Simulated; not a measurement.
# Zn2Te2N4H8, LDA: a self-consistent calculation at fixed positions

Program: an electronic-structure code (development build), plane waves with its own PAW datasets. The cell is strained, with displaced atoms. It was generated, and needn't be a real material.

## Input

Lengths are in Å, energies in eV and positions fractional. Keys for the starting density, mixing and convergence are left out.

```yaml
crystal:
  lattice:
    - [4.273181, 0.117511, 0.073735]
    - [0.192197, 6.869748, -0.164996]
    - [-1.021082, -0.203921, 7.298433]
  atoms:
    - { symbol: Zn, position: [0.763743, 0.951654, 0.548871] }
    - { symbol: Zn, position: [0.233253, 0.457076, 0.44428] }
    - { symbol: Te, position: [0.787651, 0.330447, 0.627944] }
    - { symbol: Te, position: [0.21202, 0.829524, 0.372385] }
    - { symbol: "N", position: [0.82544, 0.837542, 0.820708] }
    - { symbol: "N", position: [0.168382, 0.335403, 0.181483] }
    - { symbol: H, position: [0.816331, 0.684448, 0.800937] }
    - { symbol: H, position: [0.176074, 0.188751, 0.192647] }
    - { symbol: H, position: [0.066927, 0.863706, 0.880403] }
    - { symbol: H, position: [0.937445, 0.366232, 0.118675] }
    - { symbol: "N", position: [0.611327, 0.904231, 0.928472] }
    - { symbol: "N", position: [0.397092, 0.399996, 0.067054] }
    - { symbol: H, position: [0.596505, 0.04361, 0.924722] }
    - { symbol: H, position: [0.401128, 0.540582, 0.079088] }
    - { symbol: H, position: [0.752558, 0.877339, 0.055245] }
    - { symbol: H, position: [0.247142, 0.383124, 0.940835] }
kpoints:
  mp_grid: { grid: [4, 3, 3], shift: [0.5, 0.5, 0.5] }
magnetization:
  spin_polarized: false
scf:
  occupations: { method: fermi_dirac }
  lower_state_search: "off"
hamiltonian:
  pseudopotentials: { kind: paw }
  xc: lda
basis:
  ecutwfc: 420
```

## Result

- Free energy: -21769.5410 eV per cell, -1360.5963 eV per atom (its zero depends on the PAW datasets)
- Energy extrapolated to zero smearing: -21769.5410 eV per cell
- Valence electrons: 84
- k-points at the start of the run: 18
- Spin: not polarised

Electrons near each atom are the smooth valence density's integral over a sphere (radii in Å: Zn 1.40, Te 1.40, N 1.02, H 0.66). The spheres may overlap, only waves up to 11 Å⁻¹ are summed, and the values aren't ionic charges.

| Atom | Electrons |
|---|---|
| Zn 1 | 11.32 |
| Zn 2 | 11.33 |
| Te 3 | 14.19 |
| Te 4 | 14.23 |
| N 5 | 5.62 |
| N 6 | 5.44 |
| H 7 | 0.89 |
| H 8 | 0.95 |
| H 9 | 0.82 |
| H 10 | 0.88 |
| N 11 | 5.70 |
| N 12 | 5.41 |
| H 13 | 1.08 |
| H 14 | 1.06 |
| H 15 | 0.88 |
| H 16 | 0.87 |

Long-wave Fourier components of the smooth valence density, as its integral over the cell times exp(-iG·r), in electrons:

| h k l | d, Å | Re | Im |
|---|---|---|---|
| 0 0 1 | 7.308 | -23.7 | -0.29 |
| 0 1 0 | 6.856 | -0.11 | 0.28 |
| 0 1 -1 | 5.127 | -4.08 | -5.38 |
| 0 1 1 | 4.882 | 4.07 | 4.37 |
| 1 0 0 | 4.238 | 5.64 | 0.27 |
| 1 0 -1 | 3.873 | 21.5 | 0.31 |
| 1 1 0 | 3.686 | 3.60 | 15.7 |
| 0 0 2 | 3.654 | 14.8 | 0.82 |
| 1 -1 0 | 3.529 | -3.77 | 15.4 |
| 1 0 1 | 3.490 | -38.1 | -0.24 |
| 1 1 -1 | 3.478 | -13.7 | -1.73 |
| 0 2 0 | 3.428 | 2.98 | 42.1 |
| 0 1 -2 | 3.292 | 23.8 | -7.34 |
| 1 -1 -1 | 3.275 | 12.8 | -2.27 |

This state isn't known to be the ground state.
